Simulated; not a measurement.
# Hg8I4O4, PBE: a self-consistent calculation at fixed positions

Program: an electronic-structure code (development build), plane waves with its own PAW datasets. The cell is a known structure type with other elements put in, at an estimated volume, with no exact symmetry. It was generated, and needn't be a real material.

## Input

Lengths are in Å, energies in eV and positions fractional. Keys for the starting density, mixing and convergence are left out.

```yaml
crystal:
  lattice:
    - [0.02017585, 6.8698809, 0.03393578]
    - [8.83039363, -3.4095031, -0.10891959]
    - [1.42311793, -0.02801041, -6.59525162]
  atoms:
    - { symbol: Hg, position: [0.768363, 0.817538, 0.788374] }
    - { symbol: Hg, position: [0.871094, 0.158691, 0.747311] }
    - { symbol: Hg, position: [0.245068, 0.159413, 0.218201] }
    - { symbol: Hg, position: [0.085394, 0.889737, 0.261328] }
    - { symbol: Hg, position: [0.313437, 0.488376, 0.784526] }
    - { symbol: Hg, position: [0.833124, 0.480754, 0.749163] }
    - { symbol: Hg, position: [0.625416, 0.508902, 0.165607] }
    - { symbol: Hg, position: [0.102848, 0.466848, 0.305376] }
    - { symbol: I, position: [0.503166, 0.244934, 0.634196] }
    - { symbol: I, position: [0.213065, 0.781855, 0.880143] }
    - { symbol: I, position: [0.56395, 0.768901, 0.353245] }
    - { symbol: I, position: [0.788945, 0.232964, 0.187897] }
    - { symbol: O, position: [0.678156, 0.595446, 0.824209] }
    - { symbol: O, position: [0.071461, 0.408894, 0.670961] }
    - { symbol: O, position: [0.323564, 0.378876, 0.159472] }
    - { symbol: O, position: [0.914511, 0.598876, 0.389056] }
kpoints:
  mp_grid: { grid: [3, 2, 3], shift: [0.0, 0.0, 0.5] }
magnetization:
  spin_polarized: false
scf:
  occupations: { method: fermi_dirac, width: 0.0138 }
hamiltonian:
  pseudopotentials: { kind: paw }
  xc: pbe
basis:
  ecutwfc: 420
```

## Result

- Free energy: -142817.9275 eV per cell, -8926.1205 eV per atom (its zero depends on the PAW datasets)
- Energy extrapolated to zero smearing: -142817.9275 eV per cell
- Valence electrons: 252
- k-points at the start of the run: 10
- Spin: not polarised

Electrons near each atom are the smooth valence density's integral over a sphere (radii in Å: Hg 1.40, I 1.40, O 0.95). The spheres may overlap, only waves up to 11 Å⁻¹ are summed, and the values aren't ionic charges.

| Atom | Electrons |
|---|---|
| Hg 1 | 18.68 |
| Hg 2 | 18.51 |
| Hg 3 | 18.98 |
| Hg 4 | 18.63 |
| Hg 5 | 18.91 |
| Hg 6 | 18.90 |
| Hg 7 | 18.64 |
| Hg 8 | 18.52 |
| I 9 | 15.12 |
| I 10 | 15.06 |
| I 11 | 15.05 |
| I 12 | 15.12 |
| O 13 | 5.77 |
| O 14 | 5.79 |
| O 15 | 5.73 |
| O 16 | 5.44 |

Long-wave Fourier components of the smooth valence density, as the integral over the cell of the density times exp(-iG·r), in electrons:

| h k l | d, Å | Re | Im |
|---|---|---|---|
| 0 1 0 | 8.622 | -43.1 | -9.61 |
| 0 0 1 | 6.580 | 9.01 | 0.19 |
| 1 0 0 | 6.399 | 17.1 | 11.2 |
| 1 -1 0 | 6.365 | 13.7 | -3.01 |
| 0 1 1 | 5.897 | -6.51 | -5.75 |
| 1 -1 -1 | 4.798 | 27.5 | 6.27 |
| 1 0 1 | 4.764 | -30.1 | -4.25 |
| 0 1 -1 | 4.749 | 3.78 | 16.3 |
| 1 0 -1 | 4.429 | 28.6 | -0.90 |
| 1 1 0 | 4.425 | 6.30 | -6.02 |
| 1 -2 0 | 4.391 | 3.75 | -22.8 |
| 1 -1 1 | 4.380 | -7.86 | -17.5 |
| 0 2 0 | 4.311 | -3.78 | 13.8 |
| 0 2 1 | 4.038 | 4.71 | -3.08 |

This state isn't known to be the ground state.
